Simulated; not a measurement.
# CSNOH3, r2SCAN: a self-consistent calculation at fixed positions

Program: an electronic-structure code (development build), plane waves with its own PAW datasets. The system is an isolated atom, molecule or cluster in a periodic box.

## Input

Lengths are in Å, energies in eV and positions fractional. Keys for the starting density, mixing and convergence are left out.

```yaml
crystal:
  lattice:
    - [14.426066, 0.0, 0.0]
    - [0.0, 13.670521, 0.0]
    - [0.0, 0.0, 15.523771]
  atoms:
    - { symbol: C, position: [0.545815202, 0.501238581, 0.441052634] }
    - { symbol: S, position: [0.457439347, 0.556361904, 0.502087741] }
    - { symbol: "N", position: [0.416164049, 0.442917613, 0.539385188] }
    - { symbol: O, position: [0.406361433, 0.428820303, 0.622372881] }
    - { symbol: H, position: [0.593638567, 0.466207756, 0.469817954] }
    - { symbol: H, position: [0.588293064, 0.571179697, 0.410196851] }
    - { symbol: H, position: [0.521471463, 0.471460465, 0.377627119] }
kpoints:
  mp_grid: { grid: [1, 1, 1], shift: [0.0, 0.0, 0.0] }
magnetization:
  spin_polarized: false
scf:
  occupations: { method: fixed }
  lower_state_search: "off"
hamiltonian:
  pseudopotentials: { kind: paw }
  xc: r2scan
basis:
  ecutwfc: 500
```

## Result

- Free energy: -2154.1853 eV per cell, -307.7408 eV per atom (its zero depends on the PAW datasets)
- Valence electrons: 24
- k-points at the start of the run: 1
- Spin: not polarised

Electrons near each atom are the smooth valence density's integral over a sphere (radii in Å: C 1.06, S 1.32, N 1.02, O 0.95, H 0.66). The spheres may overlap, only waves up to 11 Å⁻¹ are summed, and the values aren't ionic charges.

| Atom | Electrons |
|---|---|
| C 1 | 4.55 |
| S 2 | 5.76 |
| N 3 | 5.16 |
| O 4 | 5.73 |
| H 5 | 1.07 |
| H 6 | 0.72 |
| H 7 | 0.83 |

Long-wave Fourier components of the smooth valence density, as its integral over the cell times exp(-iG·r), in electrons:

| h k l | d, Å | Re | Im |
|---|---|---|---|
| 0 0 1 | 15.524 | -20.9 | 2.76 |
| 1 0 0 | 14.426 | -21.1 | -5.13 |
| 0 1 0 | 13.671 | -21.9 | -2.28 |
| 1 0 1 | 10.568 | 22.2 | 2.18 |
| 1 0 -1 | 10.568 | 14.7 | 6.23 |
| 0 1 1 | 10.259 | 21.4 | -0.76 |
| 0 1 -1 | 10.259 | 17.0 | 3.79 |
| 1 1 0 | 9.923 | 17.4 | 6.17 |
| 1 -1 0 | 9.923 | 21.2 | 2.76 |
| 1 1 1 | 8.361 | -20.7 | -4.22 |
| 1 1 -1 | 8.361 | -10.3 | -5.27 |
| 1 -1 1 | 8.361 | -19.9 | 0.17 |
| 1 -1 -1 | 8.361 | -16.8 | -5.34 |
| 0 0 2 | 7.762 | 13.5 | -3.60 |

This state isn't known to be the ground state.
